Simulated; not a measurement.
# Zr4N4Br4, LDA: a self-consistent calculation at fixed positions

Program: an electronic-structure code (development build), plane waves with its own PAW datasets. The cell is a slab in vacuum. It was generated, and needn't be a real material.

## Input

Lengths are in Å, energies in eV and positions fractional. Keys for the starting density, mixing and convergence are left out.

```yaml
crystal:
  lattice:
    - [5.430585, 0.0, 0.0]
    - [-0.012034, 8.660568, 0.0]
    - [0.0, 0.0, 21.43623462]
  atoms:
    - { symbol: Zr, position: [0.343002, 0.141184, 0.46036096] }
    - { symbol: Zr, position: [0.743805, 0.134289, 0.5959211] }
    - { symbol: Zr, position: [0.830853, 0.889461, 0.45440384] }
    - { symbol: Zr, position: [0.242721, 0.902051, 0.60347514] }
    - { symbol: "N", position: [0.073258, 0.96041, 0.39652486] }
    - { symbol: "N", position: [0.566895, 0.966242, 0.52456096] }
    - { symbol: "N", position: [0.589063, 0.00743, 0.39861632] }
    - { symbol: "N", position: [0.072846, 0.036381, 0.53320271] }
    - { symbol: Br, position: [0.061793, 0.380794, 0.42759346] }
    - { symbol: Br, position: [0.534001, 0.351557, 0.52685969] }
    - { symbol: Br, position: [0.577774, 0.63026, 0.41215947] }
    - { symbol: Br, position: [0.024013, 0.666421, 0.52937571] }
kpoints:
  mp_grid: { grid: [4, 2, 1], shift: [0.5, 0.5, 0.0] }
magnetization:
  spin_polarized: false
scf:
  occupations: { method: fermi_dirac }
  lower_state_search: "off"
hamiltonian:
  pseudopotentials: { kind: paw }
  xc: lda
efield:
  axis: 3
  dipole_correction: true
  amplitude: -0.118
basis:
  ecutwfc: 420
```

## Result

- Free energy: -28580.2472 eV per cell, -2381.6873 eV per atom (its zero depends on the PAW datasets)
- Energy extrapolated to zero smearing: -28580.0449 eV per cell
- Valence electrons: 96
- k-points at the start of the run: 4
- Spin: not polarised

Electrons near each atom are the smooth valence density's integral over a sphere (radii in Å: Zr 1.40, N 1.02, Br 1.40). The spheres may overlap, only waves up to 11 Å⁻¹ are summed, and the values aren't ionic charges.

| Atom | Electrons |
|---|---|
| Zr 1 | 9.95 |
| Zr 2 | 9.84 |
| Zr 3 | 10.51 |
| Zr 4 | 9.88 |
| N 5 | 4.54 |
| N 6 | 4.66 |
| N 7 | 4.52 |
| N 8 | 4.71 |
| Br 9 | 6.02 |
| Br 10 | 6.14 |
| Br 11 | 5.96 |
| Br 12 | 6.05 |

Long-wave Fourier components of the smooth valence density, as its integral over the cell times exp(-iG·r), in electrons:

| h k l | d, Å | Re | Im |
|---|---|---|---|
| 0 0 1 | 21.436 | -85.1 | -1.01 |
| 0 0 2 | 10.718 | 57.1 | 2.77 |
| 0 1 0 | 8.661 | 34.1 | -1.57 |
| 0 1 1 | 8.030 | -27.5 | 6.27 |
| 0 1 -1 | 8.030 | -31.0 | -2.56 |
| 0 0 3 | 7.145 | -23.9 | -4.89 |
| 0 1 2 | 6.736 | 14.4 | -8.68 |
| 0 1 -2 | 6.736 | 19.8 | 3.73 |
| 0 1 3 | 5.512 | -1.06 | 7.49 |
| 0 1 -3 | 5.512 | -5.79 | -1.67 |
| 1 0 0 | 5.431 | -0.01 | 1.45 |
| 0 0 4 | 5.359 | -2.87 | 6.19 |
| 1 0 1 | 5.264 | 1.43 | -0.94 |
| 1 0 -1 | 5.264 | -1.44 | -1.80 |

This state isn't known to be the ground state.
